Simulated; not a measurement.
# Al4O8H4, a composed functional: a self-consistent calculation at fixed positions

Program: an electronic-structure code (development build), plane waves with its own PAW datasets. The cell matches entry 1008750 of the Crystallography Open Database, at 1.018 times its volume per atom.

## Input

Lengths are in Å, energies in eV and positions fractional. Keys for the starting density, mixing and convergence are left out.

```yaml
crystal:
  lattice:
    - [4.42675771, 0.0, 0.0]
    - [0.0, 9.47613823, 0.0]
    - [0.0, 0.0, 2.86165092]
  atoms:
    - { symbol: Al, position: [0.0451, 0.8554, 0.25] }
    - { symbol: Al, position: [0.9549, 0.1446, 0.75] }
    - { symbol: Al, position: [0.5451, 0.6446, 0.75] }
    - { symbol: Al, position: [0.4549, 0.3554, 0.25] }
    - { symbol: O, position: [0.712, 0.1989, 0.25] }
    - { symbol: O, position: [0.288, 0.8011, 0.75] }
    - { symbol: O, position: [0.212, 0.3011, 0.75] }
    - { symbol: O, position: [0.788, 0.6989, 0.25] }
    - { symbol: O, position: [0.197, 0.0532, 0.25] }
    - { symbol: O, position: [0.803, 0.9468, 0.75] }
    - { symbol: O, position: [0.697, 0.4468, 0.75] }
    - { symbol: O, position: [0.303, 0.5532, 0.25] }
    - { symbol: H, position: [0.4095, 0.0876, 0.25] }
    - { symbol: H, position: [0.5905, 0.9124, 0.75] }
    - { symbol: H, position: [0.9095, 0.4124, 0.75] }
    - { symbol: H, position: [0.0905, 0.5876, 0.25] }
kpoints:
  mp_grid: { grid: [4, 2, 6], shift: [0.0, 0.0, 0.5] }
magnetization:
  spin_polarized: false
scf:
  occupations: { method: fermi_dirac }
  lower_state_search: "off"
hamiltonian:
  pseudopotentials: { kind: paw }
  xc:
    exchange: { pbe: { weight: 1.0, kappa: 1.247, mu: 0.2449 } }
    correlation: pbe
basis:
  ecutwfc: 420
```

## Result

- Free energy: -6821.5922 eV per cell, -426.3495 eV per atom (its zero depends on the PAW datasets)
- Energy extrapolated to zero smearing: -6821.5922 eV per cell
- Valence electrons: 64
- k-points at the start of the run: 18
- Spin: not polarised

Electrons near each atom are the smooth valence density's integral over a sphere (radii in Å: Al 1.40, O 0.95, H 0.66). The spheres may overlap, only waves up to 11 Å⁻¹ are summed, and the values aren't ionic charges.

| Atom | Electrons |
|---|---|
| Al 1 | 3.71 |
| Al 2 | 3.71 |
| Al 3 | 3.71 |
| Al 4 | 3.71 |
| O 5 | 5.90 |
| O 6 | 5.90 |
| O 7 | 5.90 |
| O 8 | 5.90 |
| O 9 | 5.99 |
| O 10 | 5.99 |
| O 11 | 5.99 |
| O 12 | 5.99 |
| H 13 | 1.00 |
| H 14 | 1.00 |
| H 15 | 1.00 |
| H 16 | 1.00 |

Long-wave Fourier components of the smooth valence density, as its integral over the cell times exp(-iG·r), in electrons:

| h k l | d, Å | Re | Im |
|---|---|---|---|
| 0 2 0 | 4.738 | -0.68 | 0.00 |
| 1 1 0 | 4.011 | 5.45 | 0.00 |
| 1 -1 0 | 4.011 | 5.45 | 0.00 |
| 1 2 0 | 3.235 | -0.36 | 0.00 |
| 1 -2 0 | 3.235 | 0.36 | 0.00 |
| 1 3 0 | 2.571 | 5.44 | 0.00 |
| 1 -3 0 | 2.571 | 5.44 | 0.00 |
| 0 2 1 | 2.450 | -20.1 | 0.00 |
| 0 2 -1 | 2.450 | 20.1 | 0.00 |
| 1 0 1 | 2.403 | -0.46 | 0.00 |
| 1 0 -1 | 2.403 | 0.46 | 0.00 |
| 0 4 0 | 2.369 | 6.49 | 0.00 |
| 1 1 1 | 2.329 | 2.59 | 0.00 |
| 1 1 -1 | 2.329 | -2.59 | 0.00 |

This state isn't known to be the ground state.
